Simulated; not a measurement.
# O6Ba2YRu, r2SCAN: a self-consistent calculation at fixed positions

Program: an electronic-structure code (development build), plane waves with its own PAW datasets. The cell is a slab in vacuum. It was generated, and needn't be a real material.

## Input

Lengths are in Å, energies in eV and positions fractional. Keys for the starting density, mixing and convergence are left out.

```yaml
crystal:
  lattice:
    - [6.009402, 0.0, 0.0]
    - [2.931959, -5.273728, 0.0]
    - [0.0, 0.0, 20.88265419]
  atoms:
    - { symbol: O, position: [0.31197, 0.772241, 0.41375625] }
    - { symbol: O, position: [0.775223, 0.321458, 0.41663597] }
    - { symbol: O, position: [0.942949, 0.469626, 0.52439817] }
    - { symbol: O, position: [0.490138, 0.923163, 0.53583958] }
    - { symbol: O, position: [0.462558, 0.502846, 0.5296683] }
    - { symbol: O, position: [0.755052, 0.790139, 0.40703638] }
    - { symbol: Ba, position: [0.28577, 0.292374, 0.4088205] }
    - { symbol: Ba, position: [0.965794, 0.952213, 0.53039159] }
    - { symbol: "Y", position: [0.311059, 0.248817, 0.59296362] }
    - { symbol: Ru, position: [0.626103, 0.601912, 0.48159525] }
kpoints:
  mp_grid: { grid: [4, 4, 1], shift: [0.5, 0.5, 0.0] }
magnetization:
  spin_polarized: false
scf:
  occupations: { method: fermi_dirac }
  lower_state_search: "off"
hamiltonian:
  pseudopotentials: { kind: paw }
  xc: r2scan
efield:
  axis: 3
  dipole_correction: true
basis:
  ecutwfc: 500
```

## Result

- Free energy: -25089.8497 eV per cell, -2508.9850 eV per atom (its zero depends on the PAW datasets)
- Energy extrapolated to zero smearing: -25089.6783 eV per cell
- Valence electrons: 83
- k-points at the start of the run: 8
- Spin: not polarised

Electrons near each atom are the smooth valence density's integral over a sphere (radii in Å: O 0.95, Ba 1.40, Y 1.40, Ru 1.40). The spheres may overlap, only waves up to 11 Å⁻¹ are summed, and the values aren't ionic charges.

| Atom | Electrons |
|---|---|
| O 1 | 5.43 |
| O 2 | 5.49 |
| O 3 | 5.67 |
| O 4 | 5.67 |
| O 5 | 5.80 |
| O 6 | 5.40 |
| Ba 7 | 7.26 |
| Ba 8 | 7.31 |
| Y 9 | 8.84 |
| Ru 10 | 15.92 |

Long-wave Fourier components of the smooth valence density, as its integral over the cell times exp(-iG·r), in electrons:

| h k l | d, Å | Re | Im |
|---|---|---|---|
| 0 0 1 | 20.883 | -75.3 | -5.45 |
| 0 0 2 | 10.441 | 55.2 | 8.57 |
| 0 0 3 | 6.961 | -30.4 | -7.64 |
| 0 1 0 | 5.274 | -12.1 | 3.15 |
| 1 0 0 | 5.252 | -14.0 | 3.36 |
| 0 0 4 | 5.221 | 8.77 | 2.53 |
| 1 1 0 | 5.190 | -5.61 | -12.9 |
| 0 1 1 | 5.113 | 16.3 | -1.74 |
| 0 1 -1 | 5.113 | 7.30 | -6.79 |
| 1 0 1 | 5.094 | 17.6 | -4.04 |
| 1 0 -1 | 5.094 | 8.28 | -4.97 |
| 1 1 1 | 5.037 | 0.70 | 10.3 |
| 1 1 -1 | 5.037 | 7.24 | 15.8 |
| 0 1 2 | 4.707 | -18.4 | 2.47 |

This state isn't known to be the ground state.
